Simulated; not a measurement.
# O7P2H4Rb2Re, r2SCAN +U: a self-consistent calculation at fixed positions

Program: an electronic-structure code (development build), plane waves with its own PAW datasets. The cell is a crystal's, with a point defect. It was generated, and needn't be a real material.

## Input

Lengths are in Å, energies in eV and positions fractional. Keys for the starting density, mixing and convergence are left out.

```yaml
crystal:
  lattice:
    - [-0.005775, 5.539648, 3.758961]
    - [0.005908, -5.528549, 3.742604]
    - [5.597263, -0.011461, -3.750683]
  atoms:
    - { symbol: O, position: [0.292912, 0.057966, 0.057655] }
    - { symbol: O, position: [0.992941, 0.227636, 0.949353] }
    - { symbol: O, position: [0.978272, 0.245416, 0.457179] }
    - { symbol: O, position: [0.795863, 0.524001, 0.559909] }
    - { symbol: P, position: [0.989362, 0.01033, 0.001936] }
    - { symbol: P, position: [0.737387, 0.24774, 0.485972] }
    - { symbol: H, position: [0.271168, 0.904198, 0.902901] }
    - { symbol: H, position: [0.002309, 0.368524, 0.081119] }
    - { symbol: H, position: [0.123564, 0.251912, 0.580183] }
    - { symbol: H, position: [0.657603, 0.516212, 0.403445] }
    - { symbol: Rb, position: [0.508014, 0.528937, 0.996566] }
    - { symbol: Rb, position: [0.261982, 0.759391, 0.496725] }
    - { symbol: O, position: [0.974072, 0.033984, 0.212817] }
    - { symbol: Re, position: [0.78718, 0.727772, 0.774451] }
    - { symbol: O, position: [0.484112, 0.054386, 0.268232] }
    - { symbol: O, position: [0.785461, 0.226666, 0.733184] }
kpoints:
  mp_grid: { grid: [4, 4, 3], shift: [0.0, 0.0, 0.0] }
magnetization:
  spin_polarized: false
scf:
  occupations: { method: tetrahedron }
  lower_state_search: "off"
hamiltonian:
  pseudopotentials: { kind: paw }
  xc: r2scan
  hubbard:
    projectors: all-electron-ortho-atomic
    sites: [{ species: Re, l: d, u_eff: 1.75 }]
basis:
  ecutwfc: 500
```

## Result

- Free energy: -22971.3176 eV per cell, -1435.7074 eV per atom (its zero depends on the PAW datasets)
- Valence electrons: 89
- k-points at the start of the run: 26
- Spin: not polarised

Electrons near each atom are the smooth valence density's integral over a sphere (radii in Å: O 0.95, P 1.39, H 0.66, Rb 1.40, Re 1.40). The spheres may overlap, only waves up to 11 Å⁻¹ are summed, and the values aren't ionic charges.

| Atom | Electrons |
|---|---|
| O 1 | 5.78 |
| O 2 | 6.01 |
| O 3 | 5.92 |
| O 4 | 6.23 |
| P 5 | 10.72 |
| P 6 | 8.33 |
| H 7 | 0.73 |
| H 8 | 0.89 |
| H 9 | 0.87 |
| H 10 | 0.74 |
| Rb 11 | 7.50 |
| Rb 12 | 7.46 |
| O 13 | 6.01 |
| Re 14 | 15.56 |
| O 15 | 5.92 |
| O 16 | 5.79 |

Eigenvalues of the Hubbard occupation matrices (for one spin):

- Re 14 5d: 0.31 0.65 0.74 0.81 0.89

Long-wave Fourier components of the smooth valence density, as its integral over the cell times exp(-iG·r), in electrons:

| h k l | d, Å | Re | Im |
|---|---|---|---|
| 0 0 1 | 5.597 | 2.09 | 7.18 |
| 1 -1 0 | 5.534 | 6.53 | -1.42 |
| 1 0 -1 | 5.439 | 17.2 | -11.1 |
| 1 0 0 | 5.433 | 11.9 | 15.6 |
| 0 1 0 | 5.427 | 7.27 | -4.65 |
| 0 1 -1 | 5.422 | 18.6 | 12.1 |
| 1 -1 -1 | 3.939 | 19.0 | -4.45 |
| 1 -1 1 | 3.931 | 21.8 | 5.84 |
| 1 1 -1 | 3.751 | -1.79 | 4.88 |
| 1 0 -2 | 3.201 | 4.42 | -16.2 |
| 0 1 1 | 3.199 | -0.77 | -13.6 |
| 1 0 1 | 3.198 | -17.5 | -0.57 |
| 0 1 -2 | 3.196 | -9.39 | -6.14 |
| 2 -1 -1 | 3.180 | -11.7 | 3.62 |

This state isn't known to be the ground state.
